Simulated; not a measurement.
# Ba2FeMoO6, r2SCAN: a self-consistent calculation at fixed positions

Program: an electronic-structure code (development build), plane waves with its own PAW datasets. The cell is strained, with displaced atoms. It was generated, and needn't be a real material.

## Input

Lengths are in Å, energies in eV and positions fractional. Keys for the starting density, mixing and convergence are left out.

```yaml
crystal:
  lattice:
    - [-0.050755, 3.891222, 3.888372]
    - [3.943734, -0.066024, 3.903642]
    - [3.960356, 3.923113, -0.082646]
  atoms:
    - { symbol: Ba, position: [0.210443, 0.250534, 0.273657] }
    - { symbol: Ba, position: [0.788084, 0.718481, 0.762492] }
    - { symbol: Fe, position: [0.439522, 0.548502, 0.513468] }
    - { symbol: Mo, position: [0.00482, 0.012672, 0.008729] }
    - { symbol: O, position: [0.746571, 0.244859, 0.238141] }
    - { symbol: O, position: [0.295807, 0.727189, 0.25457] }
    - { symbol: O, position: [0.169882, 0.775569, 0.760868] }
    - { symbol: O, position: [0.764972, 0.207317, 0.770413] }
    - { symbol: O, position: [0.218769, 0.234366, 0.748344] }
    - { symbol: O, position: [0.747493, 0.701026, 0.26808] }
kpoints:
  mp_grid: { grid: [4, 4, 4], shift: [0.5, 0.0, 0.0] }
magnetization:
  spin_polarized: false
scf:
  occupations: { method: fermi_dirac, width: 0.0146 }
  lower_state_search: "off"
hamiltonian:
  pseudopotentials: { kind: paw }
  xc: r2scan
basis:
  ecutwfc: 500
```

## Result

- Free energy: -24799.0262 eV per cell, -2479.9026 eV per atom (its zero depends on the PAW datasets)
- Energy extrapolated to zero smearing: -24799.0262 eV per cell
- Valence electrons: 86
- k-points at the start of the run: 32
- Spin: not polarised

Electrons near each atom are the smooth valence density's integral over a sphere (radii in Å: Ba 1.40, Fe 1.40, Mo 1.40, O 0.95). The spheres may overlap, only waves up to 11 Å⁻¹ are summed, and the values aren't ionic charges.

| Atom | Electrons |
|---|---|
| Ba 1 | 7.48 |
| Ba 2 | 7.57 |
| Fe 3 | 17.05 |
| Mo 4 | 13.89 |
| O 5 | 5.77 |
| O 6 | 5.88 |
| O 7 | 5.85 |
| O 8 | 5.76 |
| O 9 | 5.89 |
| O 10 | 5.73 |

Long-wave Fourier components of the smooth valence density, as its integral over the cell times exp(-iG·r), in electrons:

| h k l | d, Å | Re | Im |
|---|---|---|---|
| 0 0 1 | 4.613 | -2.95 | 0.60 |
| 0 1 0 | 4.588 | -3.23 | 3.07 |
| 1 0 0 | 4.563 | 3.08 | -4.17 |
| 1 1 1 | 4.486 | -6.12 | -1.32 |
| 0 1 1 | 3.977 | 21.2 | -2.56 |
| 1 0 1 | 3.939 | 21.5 | 10.0 |
| 1 1 0 | 3.936 | 22.2 | -2.11 |
| 1 0 -1 | 2.822 | 14.7 | 1.36 |
| 0 1 -1 | 2.820 | 15.8 | -6.54 |
| 1 -1 0 | 2.811 | 13.8 | 6.67 |
| 1 1 2 | 2.786 | 14.9 | -2.07 |
| 1 2 1 | 2.774 | 15.0 | -8.37 |
| 2 1 1 | 2.750 | 13.4 | 5.27 |
| 1 -1 -1 | 2.405 | -5.25 | -7.08 |

This state isn't known to be the ground state.
